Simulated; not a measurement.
# Fe2Ti4O10, LDA: a self-consistent calculation at fixed positions

Program: an electronic-structure code (development build), plane waves with its own PAW datasets. The cell matches entry 2002318 of the Crystallography Open Database, at 0.987 times its volume per atom.

## Input

Lengths are in Å, energies in eV and positions fractional. Keys for the starting density, mixing and convergence are left out.

```yaml
crystal:
  lattice:
    - [1.86956216, 4.88395738, 0.0]
    - [1.86956216, -4.88395738, 0.0]
    - [0.0, 0.0, -10.04765222]
  atoms:
    - { symbol: Fe, position: [0.1928, 0.8072, 0.75] }
    - { symbol: Fe, position: [0.8072, 0.1928, 0.25] }
    - { symbol: Ti, position: [0.1342, 0.8658, 0.4345] }
    - { symbol: Ti, position: [0.8658, 0.1342, 0.9345] }
    - { symbol: Ti, position: [0.8658, 0.1342, 0.5655] }
    - { symbol: Ti, position: [0.1342, 0.8658, 0.0655] }
    - { symbol: O, position: [0.7838, 0.2162, 0.75] }
    - { symbol: O, position: [0.2162, 0.7838, 0.25] }
    - { symbol: O, position: [0.0456, 0.9544, 0.8864] }
    - { symbol: O, position: [0.9544, 0.0456, 0.3864] }
    - { symbol: O, position: [0.9544, 0.0456, 0.1136] }
    - { symbol: O, position: [0.0456, 0.9544, 0.6136] }
    - { symbol: O, position: [0.3148, 0.6852, 0.9388] }
    - { symbol: O, position: [0.6852, 0.3148, 0.4388] }
    - { symbol: O, position: [0.6852, 0.3148, 0.0612] }
    - { symbol: O, position: [0.3148, 0.6852, 0.5612] }
kpoints:
  mp_grid: { grid: [5, 5, 2], shift: [0.5, 0.5, 0.5] }
magnetization:
  spin_polarized: false
scf:
  occupations: { method: fermi_dirac }
  lower_state_search: "off"
hamiltonian:
  pseudopotentials: { kind: paw }
  xc: lda
basis:
  ecutwfc: 420
```

## Result

- Free energy: -24206.9123 eV per cell, -1512.9320 eV per atom (its zero depends on the PAW datasets)
- Energy extrapolated to zero smearing: -24206.7232 eV per cell
- Valence electrons: 140
- k-points at the start of the run: 9
- Spin: not polarised

Electrons near each atom are the smooth valence density's integral over a sphere (radii in Å: Fe 1.40, Ti 1.40, O 0.95). The spheres may overlap, only waves up to 11 Å⁻¹ are summed, and the values aren't ionic charges.

| Atom | Electrons |
|---|---|
| Fe 1 | 15.80 |
| Fe 2 | 15.80 |
| Ti 3 | 12.03 |
| Ti 4 | 12.03 |
| Ti 5 | 12.03 |
| Ti 6 | 12.03 |
| O 7 | 5.66 |
| O 8 | 5.66 |
| O 9 | 5.71 |
| O 10 | 5.71 |
| O 11 | 5.71 |
| O 12 | 5.71 |
| O 13 | 5.72 |
| O 14 | 5.72 |
| O 15 | 5.72 |
| O 16 | 5.72 |

Long-wave Fourier components of the smooth valence density, as its integral over the cell times exp(-iG·r), in electrons:

| h k l | d, Å | Re | Im |
|---|---|---|---|
| 0 0 2 | 5.024 | 6.22 | 0.00 |
| 1 -1 0 | 4.884 | -31.5 | 0.00 |
| 1 -1 1 | 4.393 | 0.60 | 0.00 |
| 1 -1 -1 | 4.393 | -0.60 | 0.00 |
| 1 -1 2 | 3.502 | 17.5 | 0.00 |
| 1 -1 -2 | 3.502 | 17.5 | 0.00 |
| 0 1 0 | 3.492 | 42.7 | 0.00 |
| 1 0 0 | 3.492 | 42.7 | 0.00 |
| 0 1 1 | 3.299 | -13.9 | 0.00 |
| 0 1 -1 | 3.299 | 13.9 | 0.00 |
| 1 0 1 | 3.299 | 13.9 | 0.00 |
| 1 0 -1 | 3.299 | -13.9 | 0.00 |
| 0 1 2 | 2.867 | 0.38 | 0.00 |
| 0 1 -2 | 2.867 | 0.38 | 0.00 |

This state isn't known to be the ground state.
